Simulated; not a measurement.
# S2KTi2, PBE with spin-orbit coupling: a self-consistent calculation at fixed positions

Program: an electronic-structure code (development build), plane waves with its own PAW datasets. The cell is a known structure type with other elements put in, at an estimated volume. It was generated, and needn't be a real material.

## Input

Lengths are in Å, energies in eV and positions fractional. Keys for the starting density, mixing and convergence are left out.

```yaml
crystal:
  lattice:
    - [0.0, 3.842664, 0.0]
    - [3.842664, 0.0, 0.0]
    - [1.921332, 1.921332, -6.501917]
  atoms:
    - { symbol: S, position: [0.36, 0.36, 0.28] }
    - { symbol: S, position: [0.64, 0.64, 0.72] }
    - { symbol: K, position: [0.0, 0.0, 0.0] }
    - { symbol: Ti, position: [0.75, 0.25, 0.5], spin: 1, spin_axis: [0.27265, 0.27265, -0.92267] }
    - { symbol: Ti, position: [0.25, 0.75, 0.5], spin: -1, spin_axis: [0.27265, 0.27265, -0.92267] }
kpoints:
  mp_grid: { grid: [5, 5, 3], shift: [0.5, 0.5, 0.0] }
magnetization:
  noncollinear: true
  spin_orbit: true
scf:
  occupations: { method: gaussian, width: 0.0383 }
hamiltonian:
  pseudopotentials: { kind: paw_fr }
  xc: pbe
basis:
  ecutwfc: 420
```

## Result

- Free energy: -8346.7667 eV per cell, -1669.3533 eV per atom (its zero depends on the PAW datasets)
- Energy extrapolated to zero smearing: -8346.7661 eV per cell
- Valence electrons: 45
- k-points at the start of the run: 45
- Spin: spinor wavefunctions, with every site's spin moment under 0.01 μB

Electrons near each atom are the smooth valence density's integral over a sphere (radii in Å: S 1.32, K 1.40, Ti 1.40). The spheres may overlap, only waves up to 11 Å⁻¹ are summed, and the values aren't ionic charges.

| Atom | Electrons |
|---|---|
| S 1 | 5.61 |
| S 2 | 5.61 |
| K 3 | 7.87 |
| Ti 4 | 11.34 |
| Ti 5 | 11.34 |

Long-wave Fourier components of the smooth valence density, as its integral over the cell times exp(-iG·r), in electrons:

| h k l | d, Å | Re | Im |
|---|---|---|---|
| 0 0 1 | 6.502 | -15.5 | 0.00 |
| 0 1 0 | 3.685 | 1.46 | 0.00 |
| 0 1 1 | 3.685 | 1.46 | 0.00 |
| 1 0 0 | 3.685 | 1.46 | 0.00 |
| 1 0 1 | 3.685 | 1.46 | 0.00 |
| 0 0 2 | 3.251 | 15.5 | 0.00 |
| 0 1 2 | 2.875 | 9.06 | 0.00 |
| 0 1 -1 | 2.875 | 9.06 | 0.00 |
| 1 0 2 | 2.875 | 9.06 | 0.00 |
| 1 0 -1 | 2.875 | 9.06 | 0.00 |
| 1 1 1 | 2.717 | -4.32 | 0.00 |
| 1 -1 0 | 2.717 | -4.32 | 0.00 |
| 1 1 0 | 2.507 | 16.0 | 0.00 |
| 1 1 2 | 2.507 | 16.0 | 0.00 |

This state isn't known to be the ground state.
